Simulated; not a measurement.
# Dy8Ge8Al4, PBE: a self-consistent calculation at fixed positions

Program: an electronic-structure code (development build), plane waves with its own PAW datasets. The cell is a slab in vacuum. It was generated, and needn't be a real material.

## Input

Lengths are in Å, energies in eV and positions fractional. Keys for the starting density, mixing and convergence are left out.

```yaml
crystal:
  lattice:
    - [6.849727, 0.0, 0.0]
    - [-0.156802, 4.274854, 0.0]
    - [0.0, 0.0, 22.508981]
  atoms:
    - { symbol: Dy, position: [0.680384, 0.550775, 0.188825] }
    - { symbol: Dy, position: [0.715296, 0.538164, 0.502524] }
    - { symbol: Dy, position: [0.175164, 0.56989, 0.224857] }
    - { symbol: Dy, position: [0.189608, 0.587391, 0.546419] }
    - { symbol: Dy, position: [0.328515, 0.519486, 0.078853] }
    - { symbol: Dy, position: [0.33394, 0.585949, 0.390387] }
    - { symbol: Dy, position: [0.804296, 0.572434, 0.042388] }
    - { symbol: Dy, position: [0.847079, 0.563858, 0.340599] }
    - { symbol: Ge, position: [0.109559, 0.981351, 0.022275] }
    - { symbol: Ge, position: [0.13597, 0.035157, 0.329091] }
    - { symbol: Ge, position: [0.655579, 0.014639, 0.093983] }
    - { symbol: Ge, position: [0.611016, 0.066465, 0.406428] }
    - { symbol: Ge, position: [0.911503, 0.027387, 0.247183] }
    - { symbol: Ge, position: [0.904812, 0.109704, 0.549136] }
    - { symbol: Ge, position: [0.367385, 0.980798, 0.166956] }
    - { symbol: Ge, position: [0.381391, 0.080456, 0.485004] }
    - { symbol: Al, position: [0.998465, 0.045614, 0.137694] }
    - { symbol: Al, position: [0.011907, 0.074111, 0.43431] }
    - { symbol: Al, position: [0.50254, 0.026241, 0.286295] }
    - { symbol: Al, position: [0.528815, 0.076081, 0.594609] }
kpoints:
  mp_grid: { grid: [3, 4, 1], shift: [0.0, 0.5, 0.0] }
magnetization:
  spin_polarized: false
scf:
  occupations: { method: fermi_dirac }
  lower_state_search: "off"
hamiltonian:
  pseudopotentials: { kind: paw }
  xc: pbe
basis:
  ecutwfc: 420
```

## Result

- Free energy: -121331.2137 eV per cell, -6066.5607 eV per atom (its zero depends on the PAW datasets)
- Energy extrapolated to zero smearing: -121328.2551 eV per cell
- Valence electrons: 284
- k-points at the start of the run: 6
- Spin: not polarised

Electrons near each atom are the smooth valence density's integral over a sphere (radii in Å: Dy 1.40, Ge 1.40, Al 1.40). The spheres may overlap, only waves up to 11 Å⁻¹ are summed, and the values aren't ionic charges.

| Atom | Electrons |
|---|---|
| Dy 1 | 17.99 |
| Dy 2 | 18.05 |
| Dy 3 | 18.12 |
| Dy 4 | 17.93 |
| Dy 5 | 17.97 |
| Dy 6 | 18.02 |
| Dy 7 | 18.09 |
| Dy 8 | 17.99 |
| Ge 9 | 12.89 |
| Ge 10 | 13.27 |
| Ge 11 | 13.31 |
| Ge 12 | 13.17 |
| Ge 13 | 13.27 |
| Ge 14 | 13.13 |
| Ge 15 | 13.27 |
| Ge 16 | 13.20 |
| Al 17 | 2.23 |
| Al 18 | 2.07 |
| Al 19 | 1.91 |
| Al 20 | 1.82 |

Long-wave Fourier components of the smooth valence density, as the integral over the cell of the density times exp(-iG·r), in electrons:

| h k l | d, Å | Re | Im |
|---|---|---|---|
| 0 0 1 | 22.509 | -34.3 | -133 |
| 0 0 2 | 11.255 | 45.8 | -32.0 |
| 0 0 3 | 7.503 | -24.1 | -20.8 |
| 1 0 0 | 6.845 | 7.04 | -1.53 |
| 1 0 1 | 6.549 | 0.06 | 3.91 |
| 1 0 -1 | 6.549 | 1.31 | 3.60 |
| 1 0 2 | 5.848 | -10.7 | 8.73 |
| 1 0 -2 | 5.848 | -13.7 | -1.36 |
| 0 0 4 | 5.627 | 20.3 | -40.6 |
| 1 0 3 | 5.057 | 38.6 | 44.8 |
| 1 0 -3 | 5.057 | 29.3 | -47.2 |
| 0 0 5 | 4.502 | 8.31 | 7.64 |
| 1 0 4 | 4.347 | 37.3 | -37.1 |
| 1 0 -4 | 4.347 | 31.4 | 48.5 |

This state isn't known to be the ground state. Spin polarisation was switched off, and a magnetic state may lie much lower.
